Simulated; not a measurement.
# Zn2IrCu, PBE: a self-consistent calculation at fixed positions

Program: an electronic-structure code (development build), plane waves with its own PAW datasets. The cell is a known structure type with other elements put in, then strained and with its atoms displaced. It was generated, and needn't be a real material.

## Input

Lengths are in Å, energies in eV and positions fractional. Keys for the starting density, mixing and convergence are left out.

```yaml
crystal:
  lattice:
    - [0.034282, 3.017048, 3.034741]
    - [3.064862, 0.037555, 3.031468]
    - [3.099077, 3.04799, 0.003339]
  atoms:
    - { symbol: Zn, position: [0.303455, 0.273623, 0.164475] }
    - { symbol: Zn, position: [0.708533, 0.797591, 0.734406] }
    - { symbol: Ir, position: [0.975326, 0.985997, 0.957878] }
    - { symbol: Cu, position: [0.519718, 0.461123, 0.523181] }
kpoints:
  mp_grid: { grid: [5, 5, 5], shift: [0.0, 0.0, 0.0] }
magnetization:
  spin_polarized: false
scf:
  occupations: { method: fermi_dirac }
  lower_state_search: "off"
hamiltonian:
  pseudopotentials: { kind: paw }
  xc: pbe
basis:
  ecutwfc: 420
```

## Result

- Free energy: -25198.2239 eV per cell, -6299.5560 eV per atom (its zero depends on the PAW datasets)
- Energy extrapolated to zero smearing: -25198.2013 eV per cell
- Valence electrons: 60
- k-points at the start of the run: 63
- Spin: not polarised

Electrons near each atom are the smooth valence density's integral over a sphere (radii in Å: Zn 1.40, Ir 1.40, Cu 1.40). The spheres may overlap, only waves up to 11 Å⁻¹ are summed, and the values aren't ionic charges.

| Atom | Electrons |
|---|---|
| Zn 1 | 11.71 |
| Zn 2 | 11.63 |
| Ir 3 | 16.06 |
| Cu 4 | 18.63 |

Long-wave Fourier components of the smooth valence density, as its integral over the cell times exp(-iG·r), in electrons:

| h k l | d, Å | Re | Im |
|---|---|---|---|
| 1 1 1 | 3.535 | -5.45 | 6.05 |
| 0 0 1 | 3.530 | -0.49 | 6.54 |
| 1 0 0 | 3.482 | -9.45 | 3.90 |
| 0 1 0 | 3.477 | -2.34 | -3.05 |
| 0 1 1 | 3.064 | 7.93 | 3.46 |
| 1 1 0 | 3.031 | 8.32 | 8.54 |
| 1 0 1 | 3.013 | 7.00 | -4.47 |
| 1 1 2 | 2.173 | 28.9 | 7.34 |
| 1 0 -1 | 2.155 | 29.4 | -4.50 |
| 1 2 1 | 2.155 | 30.3 | 3.97 |
| 2 1 1 | 2.139 | 29.6 | 2.37 |
| 0 1 -1 | 2.135 | 28.6 | -3.41 |
| 1 -1 0 | 2.125 | 29.6 | -1.56 |
| 1 2 2 | 1.855 | -4.04 | 3.44 |

This state isn't known to be the ground state.
